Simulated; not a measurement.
# Zr6, B3LYP: a self-consistent calculation at fixed positions

Program: an electronic-structure code (development build), plane waves with its own PAW datasets. The system is an isolated atom, molecule or cluster in a periodic box.

## Input

Lengths are in Å, energies in eV and positions fractional. Keys for the starting density, mixing and convergence are left out.

```yaml
crystal:
  lattice:
    - [13.519307, 0.0, 0.0]
    - [0.0, 14.162678, 0.0]
    - [0.0, 0.0, 15.77945]
  atoms:
    - { symbol: Zr, position: [0.498732736, 0.428815545, 0.499966535] }
    - { symbol: Zr, position: [0.409018147, 0.415444733, 0.331078892] }
    - { symbol: Zr, position: [0.613571709, 0.487608495, 0.345887884] }
    - { symbol: Zr, position: [0.386428291, 0.368873934, 0.65062358] }
    - { symbol: Zr, position: [0.540420863, 0.631126066, 0.471505969] }
    - { symbol: Zr, position: [0.593180169, 0.43350507, 0.668921108] }
kpoints:
  mp_grid: { grid: [1, 1, 1], shift: [0, 0, 0] }
magnetization:
  spin_polarized: false
scf:
  occupations: { method: fermi_dirac, width: 0.089 }
hamiltonian:
  pseudopotentials: { kind: paw }
  xc: b3lyp
basis:
  ecutwfc: 420
```

## Result

- Free energy: -25152.0546 eV per cell, -4192.0091 eV per atom (its zero depends on the PAW datasets)
- Valence electrons: 72
- k-points at the start of the run: 1
- Spin: not polarised

Electrons near each atom are the smooth valence density's integral over a sphere (radii in Å: Zr 1.40). The spheres may overlap, only waves up to 11 Å⁻¹ are summed, and the values aren't ionic charges.

| Atom | Electrons |
|---|---|
| Zr 1 | 10.05 |
| Zr 2 | 9.85 |
| Zr 3 | 9.94 |
| Zr 4 | 9.86 |
| Zr 5 | 9.85 |
| Zr 6 | 9.85 |

Long-wave Fourier components of the smooth valence density, as its integral over the cell times exp(-iG·r), in electrons:

| h k l | d, Å | Re | Im |
|---|---|---|---|
| 0 0 1 | 15.779 | -47.9 | -2.22 |
| 0 1 0 | 14.163 | -58.1 | -16.5 |
| 1 0 0 | 13.519 | -59.3 | 2.90 |
| 0 1 1 | 10.540 | 44.6 | 11.0 |
| 0 1 -1 | 10.540 | 31.8 | 3.32 |
| 1 0 1 | 10.267 | 42.5 | -0.49 |
| 1 0 -1 | 10.267 | 38.8 | -4.75 |
| 1 1 0 | 9.779 | 40.5 | 7.87 |
| 1 -1 0 | 9.779 | 55.2 | -16.8 |
| 1 1 1 | 8.312 | -33.2 | -4.79 |
| 1 1 -1 | 8.312 | -21.7 | 0.70 |
| 1 -1 1 | 8.312 | -33.3 | 4.72 |
| 1 -1 -1 | 8.312 | -41.2 | 11.8 |
| 0 0 2 | 7.890 | 2.82 | 3.60 |

This state isn't known to be the ground state.
